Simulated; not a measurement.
# SI2, r2SCAN: a self-consistent calculation at fixed positions

Program: an electronic-structure code (development build), plane waves with its own PAW datasets. The cell is a known structure type with other elements put in, at an estimated volume. It was generated, and needn't be a real material.

## Input

Lengths are in Å, energies in eV and positions fractional. Keys for the starting density, mixing and convergence are left out.

```yaml
crystal:
  lattice:
    - [4.197219, 0.0, 0.0]
    - [-2.098609, 3.634898, 0.0]
    - [0.0, 0.0, 6.933894]
  atoms:
    - { symbol: S, position: [0.0, 0.0, 0.0] }
    - { symbol: I, position: [0.3333, 0.6667, 0.75763] }
    - { symbol: I, position: [0.6667, 0.3333, 0.24237] }
kpoints:
  mp_grid: { grid: [5, 5, 3], shift: [0.0, 0.0, 0.5] }
magnetization:
  spin_polarized: false
scf:
  occupations: { method: fermi_dirac }
  lower_state_search: "off"
hamiltonian:
  pseudopotentials: { kind: paw }
  xc: r2scan
basis:
  ecutwfc: 500
```

## Result

- Free energy: -15959.7710 eV per cell, -5319.9237 eV per atom (its zero depends on the PAW datasets)
- Energy extrapolated to zero smearing: -15959.6962 eV per cell
- Valence electrons: 40
- k-points at the start of the run: 24
- Spin: not polarised

Electrons near each atom are the smooth valence density's integral over a sphere (radii in Å: S 1.32, I 1.40). The spheres may overlap, only waves up to 11 Å⁻¹ are summed, and the values aren't ionic charges.

| Atom | Electrons |
|---|---|
| S 1 | 4.91 |
| I 2 | 14.92 |
| I 3 | 14.92 |

Long-wave Fourier components of the smooth valence density, as its integral over the cell times exp(-iG·r), in electrons:

| h k l | d, Å | Re | Im |
|---|---|---|---|
| 0 0 1 | 6.934 | 6.51 | 0.00 |
| 0 1 0 | 3.635 | -8.33 | 0.00 |
| 1 0 0 | 3.635 | -8.33 | 0.00 |
| 1 -1 0 | 3.635 | -8.35 | 0.00 |
| 0 0 2 | 3.467 | -19.3 | 0.00 |
| 0 1 1 | 3.219 | -16.1 | 0.00 |
| 0 1 -1 | 3.219 | 20.7 | 0.00 |
| 1 0 1 | 3.219 | 20.7 | 0.00 |
| 1 0 -1 | 3.219 | -16.1 | 0.00 |
| 1 -1 1 | 3.219 | -16.1 | 0.00 |
| 1 -1 -1 | 3.219 | 20.7 | 0.00 |
| 0 1 2 | 2.509 | 8.71 | 0.00 |
| 0 1 -2 | 2.509 | 11.6 | 0.00 |
| 1 0 2 | 2.509 | 11.6 | 0.00 |

This state isn't known to be the ground state.
